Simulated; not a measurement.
# Pt4Yb2, a composed functional: a self-consistent calculation at fixed positions

Program: an electronic-structure code (development build), plane waves with its own PAW datasets. The cell matches entry 2310949 of the Crystallography Open Database, at 1.000 times its volume per atom.

## Input

Lengths are in Å, energies in eV and positions fractional. Keys for the starting density, mixing and convergence are left out.

```yaml
crystal:
  lattice:
    - [0.0, 3.69021073, 3.69021073]
    - [3.69021073, 0.0, 3.69021073]
    - [3.69021073, 3.69021073, 0.0]
  atoms:
    - { symbol: Pt, position: [0.625, 0.625, 0.625] }
    - { symbol: Pt, position: [0.125, 0.625, 0.625] }
    - { symbol: Pt, position: [0.625, 0.625, 0.125] }
    - { symbol: Pt, position: [0.625, 0.125, 0.625] }
    - { symbol: Yb, position: [0.0, 0.0, 0.0] }
    - { symbol: Yb, position: [0.25, 0.25, 0.25] }
kpoints:
  mp_grid: { grid: [4, 4, 4], shift: [0.0, 0.0, 0.0] }
magnetization:
  spin_polarized: false
scf:
  occupations: { method: fermi_dirac }
  lower_state_search: "off"
hamiltonian:
  pseudopotentials: { kind: paw }
  xc: { exchange: { pbe: 0.63, rpw86: 0.37 }, correlation: pbesol }
basis:
  ecutwfc: 420
```

## Result

- Free energy: -77943.6336 eV per cell, -12990.6056 eV per atom (its zero depends on the PAW datasets)
- Energy extrapolated to zero smearing: -77943.4922 eV per cell
- Valence electrons: 120
- k-points at the start of the run: 8
- Spin: not polarised

Electrons near each atom are the smooth valence density's integral over a sphere (radii in Å: Pt 1.40, Yb 1.40). The spheres may overlap, only waves up to 11 Å⁻¹ are summed, and the values aren't ionic charges.

| Atom | Electrons |
|---|---|
| Pt 1 | 17.39 |
| Pt 2 | 17.39 |
| Pt 3 | 17.39 |
| Pt 4 | 17.39 |
| Yb 5 | 22.22 |
| Yb 6 | 22.22 |

Long-wave Fourier components of the smooth valence density, as its integral over the cell times exp(-iG·r), in electrons:

| h k l | d, Å | Re | Im |
|---|---|---|---|
| 0 0 1 | 4.261 | -0.19 | 0.19 |
| 0 1 0 | 4.261 | -0.19 | 0.19 |
| 1 0 0 | 4.261 | -0.19 | 0.19 |
| 1 1 1 | 4.261 | -0.19 | -0.19 |
| 0 1 -1 | 2.609 | 29.9 | 0.00 |
| 1 0 -1 | 2.609 | 29.9 | 0.00 |
| 1 1 2 | 2.609 | 29.9 | 0.00 |
| 1 2 1 | 2.609 | 29.9 | 0.00 |
| 1 -1 0 | 2.609 | 29.9 | 0.00 |
| 2 1 1 | 2.609 | 29.9 | 0.00 |
| 0 1 2 | 2.225 | 24.0 | 24.0 |
| 0 2 1 | 2.225 | 24.0 | 24.0 |
| 1 0 2 | 2.225 | 24.0 | 24.0 |
| 1 1 -1 | 2.225 | 24.0 | -24.0 |

This state isn't known to be the ground state.
